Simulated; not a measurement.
# Co2GaTa, PBE: a self-consistent calculation at fixed positions

Program: an electronic-structure code (development build), plane waves with its own PAW datasets. The cell is a crystal's, with a point defect. It was generated, and needn't be a real material.

## Input

Lengths are in Å, energies in eV and positions fractional. Keys for the starting density, mixing and convergence are left out.

```yaml
crystal:
  lattice:
    - [0.028457, 2.873124, 2.91394]
    - [2.993662, 0.073758, 2.868639]
    - [3.109638, 2.943799, -0.042218]
  atoms:
    - { symbol: Co, position: [0.246349, 0.281202, 0.240064] }
    - { symbol: Co, position: [0.736431, 0.766986, 0.724686] }
    - { symbol: Ga, position: [0.510571, 0.501057, 0.510987] }
    - { symbol: Ta, position: [0.010835, 0.986723, 0.003919] }
kpoints:
  mp_grid: { grid: [5, 5, 5], shift: [0.5, 0.5, 0.0] }
magnetization:
  spin_polarized: false
scf:
  occupations: { method: fermi_dirac }
  lower_state_search: "off"
hamiltonian:
  pseudopotentials: { kind: paw }
  xc: pbe
basis:
  ecutwfc: 420
```

## Result

- Free energy: -23968.6054 eV per cell, -5992.1513 eV per atom (its zero depends on the PAW datasets)
- Energy extrapolated to zero smearing: -23968.5390 eV per cell
- Valence electrons: 60
- k-points at the start of the run: 63
- Spin: not polarised

Electrons near each atom are the smooth valence density's integral over a sphere (radii in Å: Co 1.39, Ga 1.40, Ta 1.40). The spheres may overlap, only waves up to 11 Å⁻¹ are summed, and the values aren't ionic charges.

| Atom | Electrons |
|---|---|
| Co 1 | 17.20 |
| Co 2 | 17.16 |
| Ga 3 | 12.57 |
| Ta 4 | 11.49 |

Long-wave Fourier components of the smooth valence density, as the integral over the cell of the density times exp(-iG·r), in electrons:

| h k l | d, Å | Re | Im |
|---|---|---|---|
| 0 0 1 | 3.478 | -3.42 | 0.34 |
| 1 1 1 | 3.415 | 1.27 | 1.36 |
| 1 0 0 | 3.370 | -3.06 | 0.09 |
| 0 1 0 | 3.303 | -3.49 | 0.86 |
| 0 1 1 | 3.034 | -9.55 | 0.74 |
| 1 1 0 | 2.912 | -9.49 | 1.87 |
| 1 0 1 | 2.869 | -9.34 | -5.87 |
| 1 1 2 | 2.137 | 30.8 | 0.81 |
| 1 0 -1 | 2.132 | 31.3 | -1.29 |
| 1 2 1 | 2.070 | 29.9 | -3.46 |
| 2 1 1 | 2.046 | 29.7 | -0.42 |
| 0 1 -1 | 2.041 | 29.3 | -4.24 |
| 1 -1 0 | 2.035 | 29.4 | 3.02 |
| 0 1 2 | 1.854 | -1.04 | 1.24 |

This state isn't known to be the ground state. Spin polarisation was switched off, and a magnetic state may lie much lower.
